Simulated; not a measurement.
# YAu2, a composed functional: a self-consistent calculation at fixed positions

Program: an electronic-structure code (development build), plane waves with its own PAW datasets. The cell is a known structure type with other elements put in, at an estimated volume. It was generated, and needn't be a real material.

## Input

Lengths are in Å, energies in eV and positions fractional. Keys for the starting density, mixing and convergence are left out.

```yaml
crystal:
  lattice:
    - [0.0, 3.693005, 0.0]
    - [3.693005, 0.0, 0.0]
    - [1.846502, 1.846502, -4.621312]
  atoms:
    - { symbol: "Y", position: [0.0, 0.0, 0.0] }
    - { symbol: Au, position: [0.326, 0.326, 0.348] }
    - { symbol: Au, position: [0.674, 0.674, 0.652] }
kpoints:
  mp_grid: { grid: [3, 3, 3], shift: [0, 0, 0] }
magnetization:
  spin_polarized: false
scf:
  occupations: { method: fermi_dirac }
hamiltonian:
  pseudopotentials: { kind: paw }
  xc: { exchange: pbe, correlation: pbe, exx: { coeff: 0.393 } }
basis:
  ecutwfc: 420
```

## Result

The hybrid ran on the mesh above. Its free energy and density were then corrected to a 5×5×4 mesh, by adding the change that a PBE run showed between the two meshes.

- Free energy: -30153.5769 eV per cell, -10051.1923 eV per atom (its zero depends on the PAW datasets)
- Valence electrons: 49
- k-points at the start of the run: 6
- Spin: not polarised

Electrons near each atom are the smooth valence density's integral over a sphere (radii in Å: Y 1.40, Au 1.40). The spheres may overlap, only waves up to 11 Å⁻¹ are summed, and the values aren't ionic charges.

| Atom | Electrons |
|---|---|
| Y 1 | 8.79 |
| Au 2 | 17.91 |
| Au 3 | 17.91 |

Long-wave Fourier components of the smooth valence density, as its integral over the cell times exp(-iG·r), in electrons:

| h k l | d, Å | Re | Im |
|---|---|---|---|
| 0 0 1 | 4.621 | -10.1 | 0.00 |
| 0 1 0 | 3.429 | -6.09 | 0.00 |
| 0 1 1 | 3.429 | -6.09 | 0.00 |
| 1 0 0 | 3.429 | -6.09 | 0.00 |
| 1 0 1 | 3.429 | -6.09 | 0.00 |
| 1 1 1 | 2.611 | 24.8 | 0.00 |
| 1 -1 0 | 2.611 | 24.8 | 0.00 |
| 0 1 2 | 2.366 | 21.7 | 0.00 |
| 0 1 -1 | 2.366 | 21.7 | 0.00 |
| 1 0 2 | 2.366 | 21.7 | 0.00 |
| 1 0 -1 | 2.366 | 21.7 | 0.00 |
| 0 0 2 | 2.311 | -2.34 | 0.00 |
| 1 1 0 | 2.273 | -6.26 | 0.00 |
| 1 1 2 | 2.273 | -6.25 | 0.00 |

This state isn't known to be the ground state.
